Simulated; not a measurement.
# Fe2O4Ag2, PBE with spin-orbit coupling: a self-consistent calculation at fixed positions

Program: an electronic-structure code (development build), plane waves with its own PAW datasets. The cell matches entry 2105341 of the Crystallography Open Database, at 1.039 times its volume per atom.

## Input

Lengths are in Å, energies in eV and positions fractional. Keys for the starting density, mixing and convergence are left out.

```yaml
crystal:
  lattice:
    - [1.539173, 2.665924, 0.0]
    - [-1.539173, 2.665924, 0.0]
    - [0.0, 0.0, 12.555477]
  atoms:
    - { symbol: Fe, position: [0.0, 0.0, 0.0], spin: 4, spin_axis: [0.0, 0.0, 1.0] }
    - { symbol: Fe, position: [0.0, 0.0, 0.5], spin: -4, spin_axis: [0.0, 0.0, 1.0] }
    - { symbol: O, position: [0.3333, 0.3334, 0.0833] }
    - { symbol: O, position: [0.6666, 0.6667, 0.5833] }
    - { symbol: O, position: [0.3333, 0.3334, 0.4167] }
    - { symbol: O, position: [0.6667, 0.6667, 0.9167] }
    - { symbol: Ag, position: [0.3333, 0.3334, 0.25] }
    - { symbol: Ag, position: [0.6666, 0.6667, 0.75] }
kpoints:
  mp_grid: { grid: [7, 7, 2], shift: [0.0, 0.0, 0.0] }
magnetization:
  noncollinear: true
  spin_orbit: true
scf:
  occupations: { method: fermi_dirac }
hamiltonian:
  pseudopotentials: { kind: paw_fr }
  xc: pbe
basis:
  ecutwfc: 420
```

## Result

- Free energy: -26413.2725 eV per cell, -3301.6591 eV per atom (its zero depends on the PAW datasets)
- Energy extrapolated to zero smearing: -26413.1987 eV per cell
- Valence electrons: 94
- k-points at the start of the run: 98
- Spin: spinor wavefunctions
- Total spin moment of the cell: about (0.0, 0.0, 0.0) μB

Electrons near each atom are the smooth valence density's integral over a sphere (radii in Å: Fe 1.40, O 0.95, Ag 1.40). The spheres may overlap, only waves up to 11 Å⁻¹ are summed, and the values aren't ionic charges. The spin moments are the program's own, under a smooth weight round each atom that overlaps its neighbours', so an atom can show some of a neighbour's spin and they needn't add up to the total.

| Atom | Electrons | Spin moment (x, y, z), μB |
|---|---|---|
| Fe 1 | 15.63 | -0.04, 0.05, 3.70 |
| Fe 2 | 15.63 | 0.04, -0.05, -3.70 |
| O 3 | 5.66 | -0.01, 0.01, 0.57 |
| O 4 | 5.66 | 0.01, -0.01, -0.57 |
| O 5 | 5.66 | 0.01, -0.01, -0.57 |
| O 6 | 5.66 | -0.01, 0.01, 0.57 |
| Ag 7 | 18.09 | 0.00, 0.00, 0.00 |
| Ag 8 | 18.09 | 0.00, 0.00, 0.00 |

Long-wave Fourier components of the smooth valence density, as its integral over the cell times exp(-iG·r), in electrons:

| h k l | d, Å | Re | Im |
|---|---|---|---|
| 0 0 2 | 6.278 | 6.04 | 0.00 |
| 0 0 4 | 3.139 | 39.9 | 0.00 |
| 0 1 0 | 2.666 | 1.26 | 0.01 |
| 1 0 0 | 2.666 | 1.26 | 0.00 |
| 1 1 0 | 2.666 | 1.27 | 0.00 |
| 0 1 1 | 2.608 | -26.4 | 0.01 |
| 0 1 -1 | 2.608 | 26.4 | -0.01 |
| 1 0 1 | 2.608 | -26.4 | -0.01 |
| 1 0 -1 | 2.608 | 26.4 | 0.01 |
| 1 1 1 | 2.608 | 26.4 | 0.00 |
| 1 1 -1 | 2.608 | -26.4 | 0.00 |
| 0 1 2 | 2.454 | 26.6 | 0.00 |
| 0 1 -2 | 2.454 | 26.6 | 0.00 |
| 1 0 2 | 2.454 | 26.6 | 0.00 |

This state isn't known to be the ground state.
